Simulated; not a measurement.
# Tl6Si2, r2SCAN: a self-consistent calculation at fixed positions

Program: an electronic-structure code (development build), plane waves with its own PAW datasets. The cell is a known structure type with other elements put in, at an estimated volume. It was generated, and needn't be a real material.

## Input

Lengths are in Å, energies in eV and positions fractional. Keys for the starting density, mixing and convergence are left out.

```yaml
crystal:
  lattice:
    - [5.827982, 0.0, 0.0]
    - [0.0, 5.827982, 0.0]
    - [0.0, 0.0, 5.827982]
  atoms:
    - { symbol: Tl, position: [0.25, 0.0, 0.5] }
    - { symbol: Tl, position: [0.5, 0.75, 0.0] }
    - { symbol: Tl, position: [0.75, 0.0, 0.5] }
    - { symbol: Tl, position: [0.5, 0.25, 0.0] }
    - { symbol: Tl, position: [0.0, 0.5, 0.75] }
    - { symbol: Tl, position: [0.0, 0.5, 0.25] }
    - { symbol: Si, position: [0.0, 0.0, 0.0] }
    - { symbol: Si, position: [0.5, 0.5, 0.5] }
kpoints:
  mp_grid: { grid: [3, 3, 3], shift: [0.0, 0.0, 0.0] }
magnetization:
  spin_polarized: false
scf:
  occupations: { method: fermi_dirac, width: 0.039 }
  lower_state_search: "off"
hamiltonian:
  pseudopotentials: { kind: paw }
  xc: r2scan
basis:
  ecutwfc: 500
```

## Result

- Free energy: -70025.8265 eV per cell, -8753.2283 eV per atom (its zero depends on the PAW datasets)
- Energy extrapolated to zero smearing: -70025.8122 eV per cell
- Valence electrons: 86
- k-points at the start of the run: 4
- Spin: not polarised

Electrons near each atom are the smooth valence density's integral over a sphere (radii in Å: Tl 1.40, Si 1.40). The spheres may overlap, only waves up to 11 Å⁻¹ are summed, and the values aren't ionic charges.

| Atom | Electrons |
|---|---|
| Tl 1 | 11.33 |
| Tl 2 | 11.33 |
| Tl 3 | 11.33 |
| Tl 4 | 11.33 |
| Tl 5 | 11.33 |
| Tl 6 | 11.33 |
| Si 7 | 2.86 |
| Si 8 | 2.86 |

Long-wave Fourier components of the smooth valence density, as its integral over the cell times exp(-iG·r), in electrons:

| h k l | d, Å | Re | Im |
|---|---|---|---|
| 0 1 1 | 4.121 | -14.1 | 0.00 |
| 0 1 -1 | 4.121 | -14.1 | 0.00 |
| 1 0 1 | 4.121 | -14.1 | 0.00 |
| 1 0 -1 | 4.121 | -14.1 | 0.00 |
| 1 1 0 | 4.121 | -14.1 | 0.00 |
| 1 -1 0 | 4.121 | -14.1 | 0.00 |
| 0 0 2 | 2.914 | 15.3 | 0.00 |
| 0 2 0 | 2.914 | 15.3 | 0.00 |
| 2 0 0 | 2.914 | 15.3 | 0.00 |
| 0 1 2 | 2.606 | 23.4 | 0.00 |
| 0 1 -2 | 2.606 | 23.4 | 0.00 |
| 0 2 1 | 2.606 | -23.4 | 0.00 |
| 0 2 -1 | 2.606 | -23.4 | 0.00 |
| 1 0 2 | 2.606 | -23.4 | 0.00 |

This state isn't known to be the ground state.
